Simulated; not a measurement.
# Bi2Fe2O6, revPBE: a self-consistent calculation at fixed positions

Program: an electronic-structure code (development build), plane waves with its own PAW datasets. The cell is a slab in vacuum. It was generated, and needn't be a real material.

## Input

Lengths are in Å, energies in eV and positions fractional. Keys for the starting density, mixing and convergence are left out.

```yaml
crystal:
  lattice:
    - [5.610112, 0.0, 0.0]
    - [2.828747, 4.756529, 0.0]
    - [0.0, 0.0, 12.849468]
  atoms:
    - { symbol: Bi, position: [0.732035, 0.75603, 0.267348] }
    - { symbol: Bi, position: [0.413371, 0.432604, 0.083934] }
    - { symbol: Fe, position: [0.079265, 0.08364, 0.140234] }
    - { symbol: Fe, position: [0.404178, 0.422142, 0.320407] }
    - { symbol: O, position: [0.196765, 0.324057, 0.214784] }
    - { symbol: O, position: [0.717492, 0.221852, 0.210001] }
    - { symbol: O, position: [0.31458, 0.734414, 0.210952] }
    - { symbol: O, position: [0.389936, 0.996103, 0.033001] }
    - { symbol: O, position: [0.984924, 0.872124, 0.039719] }
    - { symbol: O, position: [0.874028, 0.404053, 0.033235] }
kpoints:
  mp_grid: { grid: [4, 4, 1], shift: [0.5, 0.0, 0.0] }
magnetization:
  spin_polarized: false
scf:
  occupations: { method: fermi_dirac, width: 0.0135 }
  lower_state_search: "off"
hamiltonian:
  pseudopotentials: { kind: paw }
  xc: revpbe
basis:
  ecutwfc: 420
```

## Result

- Free energy: -37180.8763 eV per cell, -3718.0876 eV per atom (its zero depends on the PAW datasets)
- Energy extrapolated to zero smearing: -37180.8677 eV per cell
- Valence electrons: 98
- k-points at the start of the run: 8
- Spin: not polarised

Electrons near each atom are the smooth valence density's integral over a sphere (radii in Å: Bi 1.40, Fe 1.40, O 0.95). The spheres may overlap, only waves up to 11 Å⁻¹ are summed, and the values aren't ionic charges.

| Atom | Electrons |
|---|---|
| Bi 1 | 12.49 |
| Bi 2 | 12.62 |
| Fe 3 | 16.14 |
| Fe 4 | 15.38 |
| O 5 | 5.58 |
| O 6 | 5.61 |
| O 7 | 5.64 |
| O 8 | 5.34 |
| O 9 | 5.38 |
| O 10 | 5.33 |

Long-wave Fourier components of the smooth valence density, as its integral over the cell times exp(-iG·r), in electrons:

| h k l | d, Å | Re | Im |
|---|---|---|---|
| 0 0 1 | 12.850 | 35.8 | -68.6 |
| 0 0 2 | 6.425 | -17.9 | -26.3 |
| 1 1 0 | 4.843 | 11.6 | 5.17 |
| 1 0 0 | 4.822 | -6.41 | -12.7 |
| 0 1 0 | 4.756 | -7.11 | -10.4 |
| 1 1 1 | 4.532 | 13.8 | -16.6 |
| 1 1 -1 | 4.532 | 1.91 | -1.20 |
| 1 0 1 | 4.514 | 0.49 | 0.11 |
| 1 0 -1 | 4.514 | 17.2 | -13.8 |
| 0 1 1 | 4.461 | 1.38 | 0.50 |
| 0 1 -1 | 4.461 | 14.7 | -13.8 |
| 0 0 3 | 4.283 | 6.58 | -1.24 |
| 1 1 2 | 3.867 | -11.4 | -16.4 |
| 1 1 -2 | 3.867 | 14.9 | 5.27 |

This state isn't known to be the ground state.
